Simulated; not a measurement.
# TmC2, PBE: a self-consistent calculation at fixed positions

Program: an electronic-structure code (development build), plane waves with its own PAW datasets. The cell is a known structure type with other elements put in, at an estimated volume. It was generated, and needn't be a real material.

## Input

Lengths are in Å, energies in eV and positions fractional. Keys for the starting density, mixing and convergence are left out.

```yaml
crystal:
  lattice:
    - [0.0, 2.567781, 2.567781]
    - [2.567781, 0.0, 2.567781]
    - [2.567781, 2.567781, 0.0]
  atoms:
    - { symbol: Tm, position: [0.0, 0.0, 0.0] }
    - { symbol: C, position: [0.25, 0.25, 0.25] }
    - { symbol: C, position: [0.75, 0.75, 0.75] }
kpoints:
  mp_grid: { grid: [6, 6, 6], shift: [0.0, 0.0, 0.0] }
magnetization:
  spin_polarized: false
scf:
  occupations: { method: fermi_dirac }
  lower_state_search: "off"
hamiltonian:
  pseudopotentials: { kind: paw }
  xc: pbe
basis:
  ecutwfc: 420
```

## Result

- Free energy: -13408.2332 eV per cell, -4469.4111 eV per atom (its zero depends on the PAW datasets)
- Energy extrapolated to zero smearing: -13408.1616 eV per cell
- Valence electrons: 31
- k-points at the start of the run: 16
- Spin: not polarised

Electrons near each atom are the smooth valence density's integral over a sphere (radii in Å: Tm 1.40, C 1.06). The spheres may overlap, only waves up to 11 Å⁻¹ are summed, and the values aren't ionic charges.

| Atom | Electrons |
|---|---|
| Tm 1 | 21.76 |
| C 2 | 3.58 |
| C 3 | 3.58 |

Long-wave Fourier components of the smooth valence density, as its integral over the cell times exp(-iG·r), in electrons:

| h k l | d, Å | Re | Im |
|---|---|---|---|
| 0 0 1 | 2.965 | 15.6 | 0.00 |
| 0 1 0 | 2.965 | 15.6 | 0.00 |
| 1 0 0 | 2.965 | 15.6 | 0.00 |
| 1 1 1 | 2.965 | 15.6 | 0.00 |
| 0 1 1 | 2.568 | 10.4 | 0.00 |
| 1 0 1 | 2.568 | 10.4 | 0.00 |
| 1 1 0 | 2.568 | 10.4 | 0.00 |
| 0 1 -1 | 1.816 | 12.1 | 0.00 |
| 1 0 -1 | 1.816 | 12.1 | 0.00 |
| 1 1 2 | 1.816 | 12.1 | 0.00 |
| 1 -1 0 | 1.816 | 12.1 | 0.00 |
| 1 2 1 | 1.816 | 12.1 | 0.00 |
| 2 1 1 | 1.816 | 12.1 | 0.00 |
| 0 1 2 | 1.548 | 8.36 | 0.00 |

This state isn't known to be the ground state.
